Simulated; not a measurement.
# B2V6As2, a composed functional: a self-consistent calculation at fixed positions

Program: an electronic-structure code (development build), plane waves with its own PAW datasets. The cell is a known structure type with other elements put in, at an estimated volume. It was generated, and needn't be a real material.

## Input

Lengths are in Å, energies in eV and positions fractional. Keys for the starting density, mixing and convergence are left out.

```yaml
crystal:
  lattice:
    - [3.107746, 0.0, 0.0]
    - [1.553873, -5.037171, 0.0]
    - [0.0, 0.0, -7.649147]
  atoms:
    - { symbol: B, position: [0.5, 0.0, 0.0] }
    - { symbol: B, position: [0.5, 0.0, 0.5] }
    - { symbol: V, position: [0.1283, 0.7434, 0.948] }
    - { symbol: V, position: [0.8717, 0.2566, 0.448] }
    - { symbol: V, position: [0.8717, 0.2566, 0.052] }
    - { symbol: V, position: [0.1283, 0.7434, 0.552] }
    - { symbol: As, position: [0.756, 0.488, 0.75] }
    - { symbol: As, position: [0.244, 0.512, 0.25] }
    - { symbol: V, position: [0.452, 0.096, 0.75] }
    - { symbol: V, position: [0.548, 0.904, 0.25] }
kpoints:
  mp_grid: { grid: [4, 2, 2], shift: [0, 0, 0] }
magnetization:
  spin_polarized: false
scf:
  occupations: { method: fermi_dirac }
hamiltonian:
  pseudopotentials: { kind: paw }
  xc:
    exchange: pbe
    correlation: pbe
    exx: { coeff: 0.429, omega: 0.266 }
basis:
  ecutwfc: 420
```

## Result

The hybrid ran on the mesh above. Its free energy and density were then corrected to a 6×4×3 mesh, by adding the change that a PBE run showed between the two meshes.

- Free energy: -27494.0237 eV per cell, -2749.4024 eV per atom (its zero depends on the PAW datasets)
- Valence electrons: 114
- k-points at the start of the run: 12
- Spin: not polarised

Electrons near each atom are the smooth valence density's integral over a sphere (radii in Å: B 1.15, V 1.40, As 1.40). The spheres may overlap, only waves up to 11 Å⁻¹ are summed, and the values aren't ionic charges.

| Atom | Electrons |
|---|---|
| B 1 | 3.65 |
| B 2 | 3.65 |
| V 3 | 12.64 |
| V 4 | 12.64 |
| V 5 | 12.64 |
| V 6 | 12.64 |
| As 7 | 14.62 |
| As 8 | 14.62 |
| V 9 | 12.72 |
| V 10 | 12.72 |

Long-wave Fourier components of the smooth valence density, as its integral over the cell times exp(-iG·r), in electrons:

| h k l | d, Å | Re | Im |
|---|---|---|---|
| 0 1 0 | 5.037 | -4.42 | 0.00 |
| 0 1 1 | 4.207 | 0.27 | 0.00 |
| 0 1 -1 | 4.207 | -0.27 | 0.00 |
| 0 0 2 | 3.825 | -7.59 | 0.00 |
| 0 1 2 | 3.046 | 8.40 | 0.00 |
| 0 1 -2 | 3.046 | 8.40 | 0.00 |
| 1 0 0 | 2.970 | 4.99 | 0.00 |
| 1 1 0 | 2.970 | 4.99 | 0.00 |
| 1 0 1 | 2.768 | -7.19 | 0.00 |
| 1 0 -1 | 2.768 | 7.19 | 0.00 |
| 1 1 1 | 2.768 | 7.20 | 0.00 |
| 1 1 -1 | 2.768 | -7.20 | 0.00 |
| 0 2 0 | 2.519 | -3.59 | 0.00 |
| 0 2 1 | 2.392 | 10.9 | 0.00 |

This state isn't known to be the ground state.
